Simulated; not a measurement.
# KBa7F16, r2SCAN: a self-consistent calculation at fixed positions

Program: an electronic-structure code (development build), plane waves with its own PAW datasets. The cell is a crystal's, with a point defect. It was generated, and needn't be a real material.

## Input

Lengths are in Å, energies in eV and positions fractional. Keys for the starting density, mixing and convergence are left out.

```yaml
crystal:
  lattice:
    - [0.0, 6.22088063, 6.22088063]
    - [6.22088063, 0.0, 6.22088063]
    - [6.22088063, 6.22088063, 0.0]
  atoms:
    - { symbol: K, position: [0.0, 0.0, 0.0] }
    - { symbol: Ba, position: [0.0, 0.0, 0.5] }
    - { symbol: Ba, position: [0.0, 0.5, 0.0] }
    - { symbol: Ba, position: [0.0, 0.5, 0.5] }
    - { symbol: Ba, position: [0.5, 0.0, 0.0] }
    - { symbol: Ba, position: [0.5, 0.0, 0.5] }
    - { symbol: Ba, position: [0.5, 0.5, 0.0] }
    - { symbol: Ba, position: [0.5, 0.5, 0.5] }
    - { symbol: F, position: [0.1274602, 0.1274602, 0.1274602], spin: 0.125 }
    - { symbol: F, position: [0.1274602, 0.1274602, 0.6176194], spin: 0.125 }
    - { symbol: F, position: [0.1274602, 0.6176194, 0.1274602], spin: 0.125 }
    - { symbol: F, position: [0.125, 0.625, 0.625] }
    - { symbol: F, position: [0.6176194, 0.1274602, 0.1274602], spin: 0.125 }
    - { symbol: F, position: [0.625, 0.125, 0.625] }
    - { symbol: F, position: [0.625, 0.625, 0.125] }
    - { symbol: F, position: [0.625, 0.625, 0.625] }
    - { symbol: F, position: [0.375, 0.375, 0.375] }
    - { symbol: F, position: [0.375, 0.375, 0.875] }
    - { symbol: F, position: [0.375, 0.875, 0.375] }
    - { symbol: F, position: [0.3823806, 0.8725398, 0.8725398], spin: 0.125 }
    - { symbol: F, position: [0.875, 0.375, 0.375] }
    - { symbol: F, position: [0.8725398, 0.3823806, 0.8725398], spin: 0.125 }
    - { symbol: F, position: [0.8725398, 0.8725398, 0.3823806], spin: 0.125 }
    - { symbol: F, position: [0.8725398, 0.8725398, 0.8725398], spin: 0.125 }
kpoints:
  mp_grid: { grid: [3, 3, 3], shift: [0.0, 0.0, 0.0] }
magnetization:
  spin_polarized: true
scf:
  occupations: { method: gaussian, width: 0.0188 }
hamiltonian:
  pseudopotentials: { kind: paw }
  xc: r2scan
basis:
  ecutwfc: 500
```

## Result

- Free energy: -56296.5150 eV per cell, -2345.6881 eV per atom (its zero depends on the PAW datasets)
- Energy extrapolated to zero smearing: -56296.5121 eV per cell
- Valence electrons: 191
- k-points at the start of the run: 4
- Spin: collinear
- Total spin moment of the cell: about 1.0 μB

Electrons near each atom are the smooth valence density's integral over a sphere (radii in Å: K 1.40, Ba 1.40, F 0.96). The spheres may overlap, only waves up to 11 Å⁻¹ are summed, and the values aren't ionic charges. The spin moments are the program's own, from other spheres that don't overlap.

| Atom | Electrons | Spin moment, μB |
|---|---|---|
| K 1 | 7.84 | 0.00 |
| Ba 2 | 7.34 | 0.01 |
| Ba 3 | 7.34 | 0.01 |
| Ba 4 | 7.34 | 0.01 |
| Ba 5 | 7.34 | 0.01 |
| Ba 6 | 7.34 | 0.01 |
| Ba 7 | 7.34 | 0.01 |
| Ba 8 | 7.34 | 0.00 |
| F 9 | 6.68 | 0.11 |
| F 10 | 6.68 | 0.11 |
| F 11 | 6.68 | 0.11 |
| F 12 | 6.72 | 0.02 |
| F 13 | 6.68 | 0.11 |
| F 14 | 6.72 | 0.02 |
| F 15 | 6.72 | 0.02 |
| F 16 | 6.72 | 0.02 |
| F 17 | 6.72 | 0.02 |
| F 18 | 6.72 | 0.02 |
| F 19 | 6.72 | 0.02 |
| F 20 | 6.68 | 0.11 |
| F 21 | 6.72 | 0.02 |
| F 22 | 6.68 | 0.11 |
| F 23 | 6.68 | 0.11 |
| F 24 | 6.68 | 0.11 |

Long-wave Fourier components of the smooth valence density, as its integral over the cell times exp(-iG·r), in electrons:

| h k l | d, Å | Re | Im |
|---|---|---|---|
| 0 0 1 | 7.183 | -0.92 | 0.00 |
| 0 1 0 | 7.183 | -0.92 | 0.00 |
| 1 0 0 | 7.183 | -0.92 | 0.00 |
| 1 1 1 | 7.183 | -0.92 | 0.00 |
| 0 1 1 | 6.221 | -1.47 | 0.00 |
| 1 0 1 | 6.221 | -1.47 | 0.00 |
| 1 1 0 | 6.221 | -1.47 | 0.00 |
| 0 1 -1 | 4.399 | 0.93 | 0.00 |
| 1 0 -1 | 4.399 | 0.93 | 0.00 |
| 1 1 2 | 4.399 | 0.93 | 0.00 |
| 1 2 1 | 4.399 | 0.93 | 0.00 |
| 1 -1 0 | 4.399 | 0.93 | 0.00 |
| 2 1 1 | 4.399 | 0.93 | 0.00 |
| 0 1 2 | 3.751 | 1.02 | 0.00 |

This state isn't known to be the ground state.
